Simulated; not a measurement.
# S2, a composed functional: a self-consistent calculation at fixed positions

Program: an electronic-structure code (development build), plane waves with its own PAW datasets. The system is an isolated atom, molecule or cluster in a periodic box.

## Input

Lengths are in Å, energies in eV and positions fractional. Keys for the starting density, mixing and convergence are left out.

```yaml
crystal:
  lattice:
    - [11.84698, 0.0, 0.0]
    - [0.0, 9.529226, 0.0]
    - [0.0, 0.0, 8.882748]
  atoms:
    - { symbol: S, position: [0.728098, 0.358871, 0.327986] }
    - { symbol: S, position: [0.907797, 0.438119, 0.379322] }
kpoints:
  mp_grid: { grid: [1, 1, 1], shift: [0.0, 0.0, 0.0] }
magnetization:
  spin_polarized: false
scf:
  occupations: { method: methfessel_paxton, width: 0.14 }
  lower_state_search: "off"
hamiltonian:
  pseudopotentials: { kind: paw }
  xc:
    exchange: { pbe: { weight: 1.0, kappa: 0.466, mu: 0.1517 } }
    correlation: pbesol
basis:
  ecutwfc: 420
```

## Result

- Free energy: -1773.8301 eV per cell, -886.9150 eV per atom (its zero depends on the PAW datasets)
- Energy extrapolated to zero smearing: -1773.8103 eV per cell
- Valence electrons: 12
- k-points at the start of the run: 1
- Spin: not polarised

Electrons near each atom are the smooth valence density's integral over a sphere (radii in Å: S 1.32). The spheres may overlap, only waves up to 11 Å⁻¹ are summed, and the values aren't ionic charges.

| Atom | Electrons |
|---|---|
| S 1 | 4.86 |
| S 2 | 4.86 |

Long-wave Fourier components of the smooth valence density, as its integral over the cell times exp(-iG·r), in electrons:

| h k l | d, Å | Re | Im |
|---|---|---|---|
| 1 0 0 | 11.847 | 3.98 | 8.75 |
| 0 1 0 | 9.529 | -8.52 | -6.32 |
| 0 0 1 | 8.883 | -6.45 | -8.47 |
| 1 1 0 | 7.425 | 1.51 | -7.04 |
| 1 -1 0 | 7.425 | -8.58 | -4.76 |
| 1 0 1 | 7.107 | 3.64 | -6.79 |
| 1 0 -1 | 7.107 | -9.15 | -2.09 |
| 0 1 1 | 6.498 | 0.12 | 9.06 |
| 0 1 -1 | 6.498 | 9.42 | -2.72 |
| 2 0 0 | 5.923 | -2.76 | 3.17 |
| 1 1 1 | 5.697 | -4.84 | 2.28 |
| 1 1 -1 | 5.697 | 4.85 | 5.66 |
| 1 -1 1 | 5.697 | 1.20 | 8.20 |
| 1 -1 -1 | 5.697 | 8.40 | -3.68 |

This state isn't known to be the ground state.
